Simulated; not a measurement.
# K2Ca2Se2, a composed functional: a self-consistent calculation at fixed positions

Program: an electronic-structure code (development build), plane waves with its own PAW datasets. The cell is a known structure type with other elements put in, at an estimated volume. It was generated, and needn't be a real material.

## Input

Lengths are in Å, energies in eV and positions fractional. Keys for the starting density, mixing and convergence are left out.

```yaml
crystal:
  lattice:
    - [2.874977, 4.979602, 0.0]
    - [-2.874977, 4.979602, 0.0]
    - [0.0, 0.0, 9.443236]
  atoms:
    - { symbol: K, position: [0.0, 0.0, 0.0] }
    - { symbol: K, position: [0.0, 0.0, 0.5] }
    - { symbol: Ca, position: [0.6667, 0.6666, 0.25] }
    - { symbol: Ca, position: [0.3334, 0.3333, 0.75] }
    - { symbol: Se, position: [0.3333, 0.3334, 0.25] }
    - { symbol: Se, position: [0.6666, 0.6667, 0.75] }
kpoints:
  mp_grid: { grid: [2, 2, 1], shift: [0, 0, 0] }
magnetization:
  spin_polarized: false
scf:
  occupations: { method: fermi_dirac }
hamiltonian:
  pseudopotentials: { kind: paw }
  xc: { preset: r2scan0, exx: 0.098 }
basis:
  ecutwfc: 500
```

## Result

The hybrid ran on the mesh above. Its free energy and density were then corrected to a 4×4×2 mesh, by adding the change that an r2SCAN run showed between the two meshes.

- Free energy: -17688.2849 eV per cell, -2948.0475 eV per atom (its zero depends on the PAW datasets)
- Valence electrons: 70
- k-points at the start of the run: 3
- Spin: not polarised

Electrons near each atom are the smooth valence density's integral over a sphere (radii in Å: K 1.40, Ca 1.40, Se 1.40). The spheres may overlap, only waves up to 11 Å⁻¹ are summed, and the values aren't ionic charges.

| Atom | Electrons |
|---|---|
| K 1 | 7.79 |
| K 2 | 7.79 |
| Ca 3 | 8.21 |
| Ca 4 | 8.21 |
| Se 5 | 14.85 |
| Se 6 | 14.85 |

Long-wave Fourier components of the smooth valence density, as its integral over the cell times exp(-iG·r), in electrons:

| h k l | d, Å | Re | Im |
|---|---|---|---|
| 0 1 0 | 4.980 | -7.75 | 0.00 |
| 1 0 0 | 4.980 | -7.75 | 0.00 |
| 1 1 0 | 4.980 | -7.74 | 0.00 |
| 0 0 2 | 4.722 | -28.4 | 0.00 |
| 0 1 1 | 4.405 | -11.0 | 0.01 |
| 0 1 -1 | 4.405 | 11.0 | -0.01 |
| 1 0 1 | 4.405 | -11.0 | -0.01 |
| 1 0 -1 | 4.405 | 11.0 | 0.01 |
| 1 1 1 | 4.405 | 11.0 | 0.00 |
| 1 1 -1 | 4.405 | -11.0 | 0.00 |
| 0 1 2 | 3.426 | 29.1 | 0.00 |
| 0 1 -2 | 3.426 | 29.1 | 0.00 |
| 1 0 2 | 3.426 | 29.1 | 0.00 |
| 1 0 -2 | 3.426 | 29.1 | 0.00 |

This state isn't known to be the ground state.
